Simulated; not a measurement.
# Cr2O2S4Nd2Mg2Sn2Cu2, a composed functional: a self-consistent calculation at fixed positions

Program: an electronic-structure code (development build), plane waves with its own PAW datasets. The cell is a stack of two films. It was generated, and needn't be a real material.

## Input

Lengths are in Å, energies in eV and positions fractional. Keys for the starting density, mixing and convergence are left out.

```yaml
crystal:
  lattice:
    - [4.100041, 0.000554, -0.03074]
    - [2.049366, -4.84562, 0.063825]
    - [-0.119937, -0.261787, 15.996555]
  atoms:
    - { symbol: Cr, position: [0.111545, 0.26735, 0.453976] }
    - { symbol: Cr, position: [0.610341, 0.281602, 0.181141] }
    - { symbol: O, position: [0.413362, 0.629914, 0.152959] }
    - { symbol: O, position: [0.773103, 0.956941, 0.223192] }
    - { symbol: S, position: [0.174984, 0.198219, 0.082699] }
    - { symbol: S, position: [0.007917, 0.412579, 0.288411] }
    - { symbol: Nd, position: [0.877576, 0.754774, 0.075618] }
    - { symbol: Nd, position: [0.313215, 0.836062, 0.300894] }
    - { symbol: S, position: [0.468358, 0.569886, 0.476586] }
    - { symbol: S, position: [0.739313, 0.032787, 0.441072] }
    - { symbol: Mg, position: [0.619523, 0.388658, 0.658751] }
    - { symbol: Mg, position: [0.942121, 0.721434, 0.849062] }
    - { symbol: Sn, position: [0.269451, 0.081684, 0.602969] }
    - { symbol: Sn, position: [0.615533, 0.394383, 0.807121] }
    - { symbol: Cu, position: [0.280069, 0.059746, 0.760961] }
    - { symbol: Cu, position: [0.60322, 0.39766, 0.955892] }
kpoints:
  mp_grid: { grid: [5, 4, 2], shift: [0.5, 0.5, 0.0] }
magnetization:
  spin_polarized: false
scf:
  occupations: { method: fermi_dirac, width: 0.0577 }
  lower_state_search: standard
hamiltonian:
  pseudopotentials: { kind: paw }
  xc: { exchange: r2scan, correlation: pbe }
basis:
  ecutwfc: 500
```

## Result

- Free energy: -55403.6163 eV per cell, -3462.7260 eV per atom (its zero depends on the PAW datasets)
- Energy extrapolated to zero smearing: -55403.4252 eV per cell
- Valence electrons: 178
- k-points at the start of the run: 20
- Spin: not polarised

Electrons near each atom are the smooth valence density's integral over a sphere (radii in Å: Cr 1.40, O 0.95, S 1.32, Nd 1.40, Mg 1.40, Sn 1.40, Cu 1.40). The spheres may overlap, only waves up to 11 Å⁻¹ are summed, and the values aren't ionic charges.

| Atom | Electrons |
|---|---|
| Cr 1 | 13.33 |
| Cr 2 | 14.57 |
| O 3 | 5.79 |
| O 4 | 5.82 |
| S 5 | 5.41 |
| S 6 | 5.41 |
| Nd 7 | 11.51 |
| Nd 8 | 11.45 |
| S 9 | 5.25 |
| S 10 | 5.36 |
| Mg 11 | 9.11 |
| Mg 12 | 8.89 |
| Sn 13 | 12.37 |
| Sn 14 | 12.57 |
| Cu 15 | 18.41 |
| Cu 16 | 18.33 |

Long-wave Fourier components of the smooth valence density, as its integral over the cell times exp(-iG·r), in electrons:

| h k l | d, Å | Re | Im |
|---|---|---|---|
| 0 0 1 | 15.989 | 10.8 | 3.45 |
| 0 0 2 | 7.994 | -16.1 | -1.18 |
| 0 0 3 | 5.330 | -18.0 | -9.38 |
| 0 1 0 | 4.844 | -3.52 | -30.7 |
| 0 1 1 | 4.678 | -4.73 | 10.7 |
| 0 1 -1 | 4.594 | -35.6 | 9.69 |
| 0 1 2 | 4.204 | -22.9 | -14.8 |
| 0 1 -2 | 4.084 | -13.8 | 6.22 |
| 0 0 4 | 3.997 | 10.3 | 5.98 |
| 1 1 0 | 3.776 | 17.4 | -15.1 |
| 1 0 0 | 3.775 | -21.8 | -1.38 |
| 1 0 -1 | 3.696 | -17.6 | 35.6 |
| 1 1 -1 | 3.675 | 1.75 | 24.1 |
| 1 1 1 | 3.674 | 33.6 | 19.4 |

This state isn't known to be the ground state.
